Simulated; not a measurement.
# SeMo2B2, PBE0: a self-consistent calculation at fixed positions

Program: an electronic-structure code (development build), plane waves with its own PAW datasets. The cell is a known structure type with other elements put in, then strained and with its atoms displaced. It was generated, and needn't be a real material.

## Input

Lengths are in Å, energies in eV and positions fractional. Keys for the starting density, mixing and convergence are left out.

```yaml
crystal:
  lattice:
    - [0.064365, -0.064957, 3.469034]
    - [3.735252, -2.364738, 1.852538]
    - [3.768101, 2.515795, -1.709437]
  atoms:
    - { symbol: Se, position: [0.024031, 0.956903, 0.032775] }
    - { symbol: Mo, position: [0.459098, 0.721898, 0.676927], spin: 2.0 }
    - { symbol: Mo, position: [0.474618, 0.309995, 0.295207], spin: -2.0 }
    - { symbol: B, position: [0.779502, 0.723286, 0.297135] }
    - { symbol: B, position: [0.197573, 0.307395, 0.714381] }
kpoints:
  mp_grid: { grid: [6, 5, 4], shift: [0, 0, 0] }
magnetization:
  spin_polarized: true
scf:
  occupations: { method: fermi_dirac }
hamiltonian:
  pseudopotentials: { kind: paw }
  xc: pbe0
basis:
  ecutwfc: 420
```

## Result

- Free energy: -15693.1513 eV per cell, -3138.6303 eV per atom (its zero depends on the PAW datasets)
- Energy extrapolated to zero smearing: -15693.1390 eV per cell
- Valence electrons: 50
- k-points at the start of the run: 62
- Spin: collinear
- Total spin moment of the cell: about -0.2 μB

Electrons near each atom are the smooth valence density's integral over a sphere (radii in Å: Se 1.40, Mo 1.40, B 1.15). The spheres may overlap, only waves up to 11 Å⁻¹ are summed, and the values aren't ionic charges. The spin moments are the program's own, from other spheres that don't overlap.

| Atom | Electrons | Spin moment, μB |
|---|---|---|
| Se 1 | 15.52 | 0.00 |
| Mo 2 | 12.64 | 0.19 |
| Mo 3 | 12.62 | -0.36 |
| B 4 | 2.99 | 0.01 |
| B 5 | 2.73 | 0.02 |

Long-wave Fourier components of the smooth valence density, as its integral over the cell times exp(-iG·r), in electrons:

| h k l | d, Å | Re | Im |
|---|---|---|---|
| 0 0 1 | 4.126 | 4.13 | -3.17 |
| 0 1 0 | 3.974 | 5.73 | 3.94 |
| 0 1 1 | 3.747 | 0.79 | 0.49 |
| 1 1 0 | 3.193 | 13.4 | 1.98 |
| 1 0 -1 | 3.100 | 13.2 | 0.91 |
| 1 1 -1 | 2.865 | -4.03 | 3.04 |
| 1 0 0 | 2.761 | -2.94 | -4.39 |
| 0 1 -1 | 2.405 | 18.0 | 2.08 |
| 1 2 0 | 2.284 | 17.4 | 3.32 |
| 1 1 1 | 2.283 | 17.3 | 0.88 |
| 1 0 -2 | 2.268 | 17.0 | 2.51 |
| 0 1 2 | 2.256 | 17.3 | -0.51 |
| 0 2 1 | 2.180 | 15.6 | 2.02 |
| 1 -1 -1 | 2.167 | 16.4 | 0.10 |

This state isn't known to be the ground state.
